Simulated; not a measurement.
# OPbY3, PBE: a self-consistent calculation at fixed positions

Program: an electronic-structure code (development build), plane waves with its own PAW datasets. The cell is a known structure type with other elements put in, then strained and with its atoms displaced. It was generated, and needn't be a real material.

## Input

Lengths are in Å, energies in eV and positions fractional. Keys for the starting density, mixing and convergence are left out.

```yaml
crystal:
  lattice:
    - [5.111527, -0.005526, 0.031715]
    - [-0.005526, 5.015657, 0.090384]
    - [0.031715, 0.090384, 4.92674]
  atoms:
    - { symbol: O, position: [0.508491, 0.50184, 0.505379] }
    - { symbol: Pb, position: [0.010338, 0.01004, 0.988831] }
    - { symbol: "Y", position: [0.008233, 0.49987, 0.50004] }
    - { symbol: "Y", position: [0.502003, 0.998532, 0.49301] }
    - { symbol: "Y", position: [0.50661, 0.504563, 0.002215] }
kpoints:
  mp_grid: { grid: [4, 4, 4], shift: [0.5, 0.0, 0.0] }
magnetization:
  spin_polarized: false
scf:
  occupations: { method: fermi_dirac }
  lower_state_search: "off"
hamiltonian:
  pseudopotentials: { kind: paw }
  xc: pbe
basis:
  ecutwfc: 420
```

## Result

- Free energy: -24023.8502 eV per cell, -4804.7700 eV per atom (its zero depends on the PAW datasets)
- Energy extrapolated to zero smearing: -24023.7630 eV per cell
- Valence electrons: 53
- k-points at the start of the run: 32
- Spin: not polarised

Electrons near each atom are the smooth valence density's integral over a sphere (radii in Å: O 0.95, Pb 1.40, Y 1.40). The spheres may overlap, only waves up to 11 Å⁻¹ are summed, and the values aren't ionic charges.

| Atom | Electrons |
|---|---|
| O 1 | 5.60 |
| Pb 2 | 12.07 |
| Y 3 | 8.86 |
| Y 4 | 8.87 |
| Y 5 | 8.88 |

Long-wave Fourier components of the smooth valence density, as its integral over the cell times exp(-iG·r), in electrons:

| h k l | d, Å | Re | Im |
|---|---|---|---|
| 1 0 0 | 5.111 | -2.47 | -0.42 |
| 0 1 0 | 5.013 | -2.47 | -0.33 |
| 0 0 1 | 4.924 | -2.44 | 0.48 |
| 1 -1 0 | 3.583 | 7.48 | 0.17 |
| 0 1 1 | 3.579 | 7.44 | -0.22 |
| 1 1 0 | 3.575 | 7.37 | -1.55 |
| 1 0 1 | 3.569 | 7.44 | 0.49 |
| 1 0 -1 | 3.524 | 7.34 | -1.13 |
| 0 1 -1 | 3.451 | 7.27 | -0.72 |
| 1 1 1 | 2.942 | 18.2 | -0.46 |
| 1 -1 -1 | 2.921 | 18.0 | -1.08 |
| 1 -1 1 | 2.874 | 17.6 | 0.53 |
| 1 1 -1 | 2.846 | 17.2 | -2.00 |
| 2 0 0 | 2.556 | 22.9 | -2.13 |

This state isn't known to be the ground state.
